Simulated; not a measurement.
# PrBi2O4Br, a composed functional +U: a self-consistent calculation at fixed positions

Program: an electronic-structure code (development build), plane waves with its own PAW datasets. The cell is a known structure type with other elements put in, then strained and with its atoms displaced. It was generated, and needn't be a real material.

## Input

Lengths are in Å, energies in eV and positions fractional. Keys for the starting density, mixing and convergence are left out.

```yaml
crystal:
  lattice:
    - [3.934702, -0.002288, -0.001361]
    - [-0.002288, 3.938261, -0.002601]
    - [-0.003231, -0.006175, 9.329179]
  atoms:
    - { symbol: Pr, position: [0.971602, 0.991433, 0.977947] }
    - { symbol: Bi, position: [0.449067, 0.544298, 0.743485] }
    - { symbol: Bi, position: [0.472482, 0.500945, 0.26823] }
    - { symbol: O, position: [0.504929, 0.023063, 0.867637] }
    - { symbol: O, position: [0.053712, 0.520791, 0.874433] }
    - { symbol: O, position: [0.558707, 0.995512, 0.162199] }
    - { symbol: O, position: [0.969178, 0.511611, 0.127187] }
    - { symbol: Br, position: [0.98548, 0.006408, 0.493833] }
kpoints:
  mp_grid: { grid: [5, 5, 2], shift: [0.5, 0.0, 0.0] }
magnetization:
  spin_polarized: false
scf:
  occupations: { method: cold, width: 0.0119 }
hamiltonian:
  pseudopotentials: { kind: paw }
  xc: { exchange: { rpw86: 0.12, rpbe: 0.88 }, correlation: lyp }
  hubbard:
    projectors: all-electron-ortho-atomic
    sites:
      - { species: Pr, l: f, u_eff: 5.58 }
      - { species: O, l: p, u_eff: 2.48 }
basis:
  ecutwfc: 420
```

## Result

- Free energy: -36824.1414 eV per cell, -4603.0177 eV per atom (its zero depends on the PAW datasets)
- Energy extrapolated to zero smearing: -36824.1414 eV per cell
- Valence electrons: 74
- k-points at the start of the run: 26
- Spin: not polarised

Electrons near each atom are the smooth valence density's integral over a sphere (radii in Å: Pr 1.40, Bi 1.40, O 0.95, Br 1.40). The spheres may overlap, only waves up to 11 Å⁻¹ are summed, and the values aren't ionic charges.

| Atom | Electrons |
|---|---|
| Pr 1 | 10.75 |
| Bi 2 | 12.81 |
| Bi 3 | 12.64 |
| O 4 | 5.83 |
| O 5 | 5.90 |
| O 6 | 5.73 |
| O 7 | 5.71 |
| Br 8 | 6.08 |

Eigenvalues of the Hubbard occupation matrices (for one spin):

- Pr 1 4f: 0.01 0.01 0.02 0.02 0.02 0.04 0.99
- O 4 2p: 0.78 0.83 0.87
- O 5 2p: 0.77 0.84 0.87
- O 6 2p: 0.76 0.84 0.90
- O 7 2p: 0.77 0.82 0.89

Long-wave Fourier components of the smooth valence density, as its integral over the cell times exp(-iG·r), in electrons:

| h k l | d, Å | Re | Im |
|---|---|---|---|
| 0 0 1 | 9.329 | 18.3 | 0.60 |
| 0 0 2 | 4.665 | -11.3 | 4.82 |
| 0 1 0 | 3.938 | -7.31 | 3.44 |
| 1 0 0 | 3.935 | -7.23 | -1.68 |
| 0 1 -1 | 3.630 | 5.79 | 0.12 |
| 0 1 1 | 3.627 | 1.61 | 1.29 |
| 1 0 -1 | 3.626 | 1.16 | 0.53 |
| 1 0 1 | 3.624 | 10.0 | 2.97 |
| 0 0 3 | 3.110 | -9.07 | 4.20 |
| 0 1 -2 | 3.011 | 20.6 | -3.07 |
| 1 0 -2 | 3.009 | 21.9 | 4.50 |
| 0 1 2 | 3.007 | 21.8 | -0.99 |
| 1 0 2 | 3.007 | 29.1 | 3.81 |
| 1 -1 0 | 2.785 | 3.74 | 7.26 |

This state isn't known to be the ground state.
